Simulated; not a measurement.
# BaGe2Ni2O8, a composed functional: a self-consistent calculation at fixed positions

Program: an electronic-structure code (development build), plane waves with its own PAW datasets. The cell is a known structure type with other elements put in, then strained and with its atoms displaced. It was generated, and needn't be a real material.

## Input

Lengths are in Å, energies in eV and positions fractional. Keys for the starting density, mixing and convergence are left out.

```yaml
crystal:
  lattice:
    - [5.065729, 0.054556, -0.065537]
    - [-2.485618, 3.964995, 0.073854]
    - [-2.621419, 1.378982, 7.748186]
  atoms:
    - { symbol: Ba, position: [0.998972, 0.012565, 0.995354] }
    - { symbol: Ge, position: [0.437535, 0.575598, 0.282856] }
    - { symbol: Ge, position: [0.581391, 0.417276, 0.723617] }
    - { symbol: Ni, position: [0.161411, 0.833079, 0.498026] }
    - { symbol: Ni, position: [0.82542, 0.155453, 0.498682] }
    - { symbol: O, position: [0.345552, 0.643322, 0.063362] }
    - { symbol: O, position: [0.636468, 0.352453, 0.932279] }
    - { symbol: O, position: [0.454642, 0.214119, 0.343887] }
    - { symbol: O, position: [0.779471, 0.880942, 0.340126] }
    - { symbol: O, position: [0.11302, 0.550122, 0.334552] }
    - { symbol: O, position: [0.557723, 0.792922, 0.655426] }
    - { symbol: O, position: [0.213375, 0.099777, 0.663285] }
    - { symbol: O, position: [0.884787, 0.439551, 0.65781] }
kpoints:
  mp_grid: { grid: [4, 5, 3], shift: [0.0, 0.0, 0.0] }
magnetization:
  spin_polarized: false
scf:
  occupations: { method: fermi_dirac }
  lower_state_search: "off"
hamiltonian:
  pseudopotentials: { kind: paw }
  xc: { exchange: r2scan, correlation: pbe }
basis:
  ecutwfc: 500
```

## Result

- Free energy: -30805.9402 eV per cell, -2369.6877 eV per atom (its zero depends on the PAW datasets)
- Energy extrapolated to zero smearing: -30805.7752 eV per cell
- Valence electrons: 122
- k-points at the start of the run: 31
- Spin: not polarised

Electrons near each atom are the smooth valence density's integral over a sphere (radii in Å: Ba 1.40, Ge 1.40, Ni 1.38, O 0.95). The spheres may overlap, only waves up to 11 Å⁻¹ are summed, and the values aren't ionic charges.

| Atom | Electrons |
|---|---|
| Ba 1 | 7.32 |
| Ge 2 | 16.20 |
| Ge 3 | 15.92 |
| Ni 4 | 17.85 |
| Ni 5 | 17.96 |
| O 6 | 5.78 |
| O 7 | 5.86 |
| O 8 | 5.89 |
| O 9 | 5.92 |
| O 10 | 5.74 |
| O 11 | 5.81 |
| O 12 | 5.80 |
| O 13 | 5.79 |

Long-wave Fourier components of the smooth valence density, as its integral over the cell times exp(-iG·r), in electrons:

| h k l | d, Å | Re | Im |
|---|---|---|---|
| 0 0 1 | 7.699 | -38.4 | 0.03 |
| 1 0 0 | 4.238 | -5.75 | 1.94 |
| 1 -1 -1 | 4.187 | -6.32 | 1.28 |
| 1 0 -1 | 4.062 | 1.01 | -1.88 |
| 1 -1 0 | 3.931 | -0.14 | -0.85 |
| 0 1 0 | 3.919 | -3.68 | -0.23 |
| 0 0 2 | 3.849 | 8.92 | 1.78 |
| 0 1 1 | 3.796 | -0.08 | -0.30 |
| 1 -1 -2 | 3.469 | -23.2 | 0.00 |
| 1 0 1 | 3.440 | -23.4 | -1.04 |
| 0 1 -1 | 3.252 | -26.0 | -1.84 |
| 1 0 -2 | 3.174 | 31.4 | 0.54 |
| 1 -1 1 | 3.070 | 31.5 | -0.61 |
| 0 1 2 | 3.051 | 31.6 | 0.22 |

This state isn't known to be the ground state.
